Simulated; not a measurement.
# ISr2N, PBE: a self-consistent calculation at fixed positions

Program: an electronic-structure code (development build), plane waves with its own PAW datasets. The cell is strained, with displaced atoms. It was generated, and needn't be a real material.

## Input

Lengths are in Å, energies in eV and positions fractional. Keys for the starting density, mixing and convergence are left out.

```yaml
crystal:
  lattice:
    - [4.070276, 0.096214, 0.103418]
    - [-1.951814, 3.321738, -0.089451]
    - [0.142899, -2.330188, 8.080723]
  atoms:
    - { symbol: I, position: [0.973162, 0.055129, 0.995052] }
    - { symbol: Sr, position: [0.174536, 0.445614, 0.657888] }
    - { symbol: Sr, position: [0.809164, 0.55399, 0.327586] }
    - { symbol: "N", position: [0.456727, 0.052656, 0.47853] }
kpoints:
  mp_grid: { grid: [5, 6, 3], shift: [0.5, 0.0, 0.0] }
magnetization:
  spin_polarized: false
scf:
  occupations: { method: fermi_dirac }
  lower_state_search: "off"
hamiltonian:
  pseudopotentials: { kind: paw }
  xc: pbe
basis:
  ecutwfc: 420
```

## Result

- Free energy: -14989.3610 eV per cell, -3747.3402 eV per atom (its zero depends on the PAW datasets)
- Energy extrapolated to zero smearing: -14989.3610 eV per cell
- Valence electrons: 42
- k-points at the start of the run: 46
- Spin: not polarised

Electrons near each atom are the smooth valence density's integral over a sphere (radii in Å: I 1.40, Sr 1.40, N 1.02). The spheres may overlap, only waves up to 11 Å⁻¹ are summed, and the values aren't ionic charges.

| Atom | Electrons |
|---|---|
| I 1 | 15.17 |
| Sr 2 | 8.09 |
| Sr 3 | 8.16 |
| N 4 | 4.67 |

Long-wave Fourier components of the smooth valence density, as its integral over the cell times exp(-iG·r), in electrons:

| h k l | d, Å | Re | Im |
|---|---|---|---|
| 0 0 1 | 8.046 | 1.95 | -0.61 |
| 0 0 2 | 4.023 | 10.9 | 1.43 |
| 1 0 0 | 3.535 | 12.0 | 1.08 |
| 1 0 -1 | 3.382 | 4.41 | 2.01 |
| 1 -1 0 | 3.347 | 5.51 | 3.12 |
| 0 1 -1 | 3.345 | 8.78 | -2.41 |
| 1 -1 1 | 3.325 | 3.81 | 7.56 |
| 0 1 0 | 3.223 | 4.14 | -4.89 |
| 1 0 1 | 3.108 | 19.3 | 4.09 |
| 0 1 -2 | 2.970 | 19.0 | -6.64 |
| 1 -1 -1 | 2.899 | 19.8 | 6.22 |
| 1 -1 2 | 2.857 | 13.9 | 3.90 |
| 1 0 -2 | 2.821 | 11.3 | 0.80 |
| 0 1 1 | 2.732 | 12.0 | -1.97 |

This state isn't known to be the ground state.
